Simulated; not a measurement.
# O3CoNd2Tl2, PBE: a self-consistent calculation at fixed positions

Program: an electronic-structure code (development build), plane waves with its own PAW datasets. The cell is a stack of two films. It was generated, and needn't be a real material.

## Input

Lengths are in Å, energies in eV and positions fractional. Keys for the starting density, mixing and convergence are left out.

```yaml
crystal:
  lattice:
    - [5.005538, -0.042986, -0.040373]
    - [-2.465541, -4.376702, 0.025934]
    - [-0.049613, -0.008156, 6.448239]
  atoms:
    - { symbol: O, position: [0.386169, 0.166713, 0.092049] }
    - { symbol: O, position: [0.373378, 0.665686, 0.093094] }
    - { symbol: O, position: [0.890938, 0.663117, 0.093999] }
    - { symbol: Co, position: [0.217879, 0.840574, 0.270467] }
    - { symbol: Nd, position: [0.885753, 0.164509, 0.0821] }
    - { symbol: Tl, position: [0.48294, 0.502217, 0.816829] }
    - { symbol: Tl, position: [0.137163, 0.825293, 0.856173] }
    - { symbol: Nd, position: [0.796323, 0.162373, 0.575826] }
kpoints:
  mp_grid: { grid: [4, 4, 3], shift: [0.5, 0.0, 0.5] }
magnetization:
  spin_polarized: false
scf:
  occupations: { method: cold, width: 0.0408 }
  lower_state_search: "off"
hamiltonian:
  pseudopotentials: { kind: paw }
  xc: pbe
basis:
  ecutwfc: 420
```

## Result

- Free energy: -44369.6871 eV per cell, -5546.2109 eV per atom (its zero depends on the PAW datasets)
- Energy extrapolated to zero smearing: -44369.6846 eV per cell
- Valence electrons: 89
- k-points at the start of the run: 24
- Spin: not polarised

Electrons near each atom are the smooth valence density's integral over a sphere (radii in Å: O 0.95, Co 1.39, Nd 1.40, Tl 1.40). The spheres may overlap, only waves up to 11 Å⁻¹ are summed, and the values aren't ionic charges.

| Atom | Electrons |
|---|---|
| O 1 | 5.70 |
| O 2 | 5.70 |
| O 3 | 5.81 |
| Co 4 | 17.49 |
| Nd 5 | 11.69 |
| Tl 6 | 11.55 |
| Tl 7 | 11.94 |
| Nd 8 | 11.58 |

Long-wave Fourier components of the smooth valence density, as its integral over the cell times exp(-iG·r), in electrons:

| h k l | d, Å | Re | Im |
|---|---|---|---|
| 0 0 1 | 6.448 | 23.3 | -6.53 |
| 0 1 0 | 4.398 | 9.73 | 9.07 |
| 1 0 0 | 4.382 | 5.88 | -11.1 |
| 1 -1 0 | 4.318 | -12.1 | -6.69 |
| 1 0 -1 | 3.645 | 10.5 | -1.65 |
| 0 1 1 | 3.638 | 3.32 | -3.94 |
| 0 1 -1 | 3.628 | -11.9 | 17.0 |
| 1 -1 -1 | 3.613 | 12.3 | -18.3 |
| 1 0 1 | 3.603 | -10.3 | -13.6 |
| 1 -1 1 | 3.563 | 0.45 | 7.12 |
| 0 0 2 | 3.224 | -6.40 | -8.80 |
| 1 0 -2 | 2.612 | -9.59 | 18.2 |
| 0 1 2 | 2.603 | -12.4 | -17.2 |
| 1 -1 -2 | 2.602 | -8.56 | 8.60 |

This state isn't known to be the ground state.
